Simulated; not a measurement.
# N2Au2Ca6, r2SCAN: a self-consistent calculation at fixed positions

Program: an electronic-structure code (development build), plane waves with its own PAW datasets. The cell is a slab in vacuum. It was generated, and needn't be a real material.

## Input

Lengths are in Å, energies in eV and positions fractional. Keys for the starting density, mixing and convergence are left out.

```yaml
crystal:
  lattice:
    - [4.872812, 0.0, 0.0]
    - [0.027252, -4.843749, 0.0]
    - [0.0, 0.0, 17.294261]
  atoms:
    - { symbol: "N", position: [0.500942, 0.505298, 0.072623] }
    - { symbol: "N", position: [0.478879, 0.493661, 0.350711] }
    - { symbol: Au, position: [0.020476, 0.005496, 0.208164] }
    - { symbol: Au, position: [0.003628, 0.011241, 0.496] }
    - { symbol: Ca, position: [0.501215, 0.495275, 0.213156] }
    - { symbol: Ca, position: [0.496284, 0.499062, 0.489788] }
    - { symbol: Ca, position: [0.511637, 0.992712, 0.067398] }
    - { symbol: Ca, position: [0.488645, 0.99295, 0.353992] }
    - { symbol: Ca, position: [0.010189, 0.484617, 0.068549] }
    - { symbol: Ca, position: [0.01489, 0.490252, 0.344614] }
kpoints:
  mp_grid: { grid: [4, 4, 1], shift: [0.0, 0.0, 0.0] }
magnetization:
  spin_polarized: false
scf:
  occupations: { method: cold, width: 0.0621 }
  lower_state_search: "off"
hamiltonian:
  pseudopotentials: { kind: paw }
  xc: r2scan
basis:
  ecutwfc: 500
```

## Result

- Free energy: -38032.5552 eV per cell, -3803.2555 eV per atom (its zero depends on the PAW datasets)
- Energy extrapolated to zero smearing: -38032.5501 eV per cell
- Valence electrons: 108
- k-points at the start of the run: 10
- Spin: not polarised

Electrons near each atom are the smooth valence density's integral over a sphere (radii in Å: N 1.02, Au 1.40, Ca 1.40). The spheres may overlap, only waves up to 11 Å⁻¹ are summed, and the values aren't ionic charges.

| Atom | Electrons |
|---|---|
| N 1 | 4.71 |
| N 2 | 4.82 |
| Au 3 | 17.77 |
| Au 4 | 17.74 |
| Ca 5 | 8.51 |
| Ca 6 | 8.38 |
| Ca 7 | 8.48 |
| Ca 8 | 8.50 |
| Ca 9 | 8.47 |
| Ca 10 | 8.53 |

Long-wave Fourier components of the smooth valence density, as the integral over the cell of the density times exp(-iG·r), in electrons:

| h k l | d, Å | Re | Im |
|---|---|---|---|
| 0 0 1 | 17.294 | -13.4 | -58.8 |
| 0 0 2 | 8.647 | 10.9 | -6.75 |
| 0 0 3 | 5.765 | -16.1 | -11.7 |
| 1 0 0 | 4.873 | 7.01 | -4.32 |
| 0 1 0 | 4.844 | 7.09 | -2.48 |
| 1 0 1 | 4.690 | -10.5 | -0.92 |
| 1 0 -1 | 4.690 | -3.72 | 3.31 |
| 0 1 1 | 4.664 | -8.79 | -0.65 |
| 0 1 -1 | 4.664 | -6.55 | 2.52 |
| 0 0 4 | 4.324 | 15.4 | -7.63 |
| 1 0 2 | 4.245 | -0.06 | -3.80 |
| 1 0 -2 | 4.245 | -1.72 | 7.24 |
| 0 1 2 | 4.226 | 0.56 | -5.40 |
| 0 1 -2 | 4.226 | 0.95 | 4.50 |

This state isn't known to be the ground state.
